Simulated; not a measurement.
# LiAl2As6Cl, PBE: a self-consistent calculation at fixed positions

Program: an electronic-structure code (development build), plane waves with its own PAW datasets. The cell is a known structure type with other elements put in, at an estimated volume. It was generated, and needn't be a real material.

## Input

Lengths are in Å, energies in eV and positions fractional. Keys for the starting density, mixing and convergence are left out.

```yaml
crystal:
  lattice:
    - [6.261492, 0.0, 0.0]
    - [-3.130746, 5.422616, 0.0]
    - [0.0, 0.0, 8.786529]
  atoms:
    - { symbol: Li, position: [0.0, 0.0, 0.0] }
    - { symbol: Al, position: [0.3333, 0.6667, 0.0] }
    - { symbol: Al, position: [0.6667, 0.3333, 0.0] }
    - { symbol: As, position: [0.0, 0.63615, 0.1334] }
    - { symbol: As, position: [0.36385, 0.36385, 0.1334] }
    - { symbol: As, position: [0.63615, 0.0, 0.1334] }
    - { symbol: As, position: [0.36385, 0.0, 0.8666] }
    - { symbol: As, position: [0.63615, 0.63615, 0.8666] }
    - { symbol: As, position: [0.0, 0.36385, 0.8666] }
    - { symbol: Cl, position: [0.0, 0.0, 0.5] }
kpoints:
  mp_grid: { grid: [4, 4, 2], shift: [0.0, 0.0, 0.0] }
magnetization:
  spin_polarized: false
scf:
  occupations: { method: cold, width: 0.1984 }
  lower_state_search: "off"
hamiltonian:
  pseudopotentials: { kind: paw }
  xc: pbe
basis:
  ecutwfc: 420
```

## Result

- Free energy: -31490.5912 eV per cell, -3149.0591 eV per atom (its zero depends on the PAW datasets)
- Energy extrapolated to zero smearing: -31490.5976 eV per cell
- Valence electrons: 106
- k-points at the start of the run: 14
- Spin: not polarised

Electrons near each atom are the smooth valence density's integral over a sphere (radii in Å: Li 1.40, Al 1.40, As 1.40, Cl 1.28). The spheres may overlap, only waves up to 11 Å⁻¹ are summed, and the values aren't ionic charges.

| Atom | Electrons |
|---|---|
| Li 1 | 3.10 |
| Al 2 | 3.15 |
| Al 3 | 3.15 |
| As 4 | 14.00 |
| As 5 | 13.99 |
| As 6 | 14.00 |
| As 7 | 14.00 |
| As 8 | 13.99 |
| As 9 | 14.00 |
| Cl 10 | 6.05 |

Long-wave Fourier components of the smooth valence density, as its integral over the cell times exp(-iG·r), in electrons:

| h k l | d, Å | Re | Im |
|---|---|---|---|
| 0 0 1 | 8.787 | 57.7 | 0.00 |
| 1 0 0 | 5.423 | -1.63 | 0.00 |
| 0 1 0 | 5.423 | -1.63 | 0.00 |
| 1 -1 0 | 5.423 | -1.63 | 0.00 |
| 1 0 1 | 4.615 | -9.78 | 0.00 |
| 1 0 -1 | 4.615 | -9.78 | 0.00 |
| 0 1 1 | 4.615 | -9.78 | 0.00 |
| 0 1 -1 | 4.615 | -9.78 | 0.00 |
| 1 -1 1 | 4.615 | -9.78 | 0.00 |
| 1 -1 -1 | 4.615 | -9.78 | 0.00 |
| 0 0 2 | 4.393 | 3.25 | 0.00 |
| 0 1 2 | 3.414 | 6.04 | 0.00 |
| 0 1 -2 | 3.414 | 6.04 | 0.00 |
| 1 0 2 | 3.414 | 6.04 | 0.00 |

This state isn't known to be the ground state.
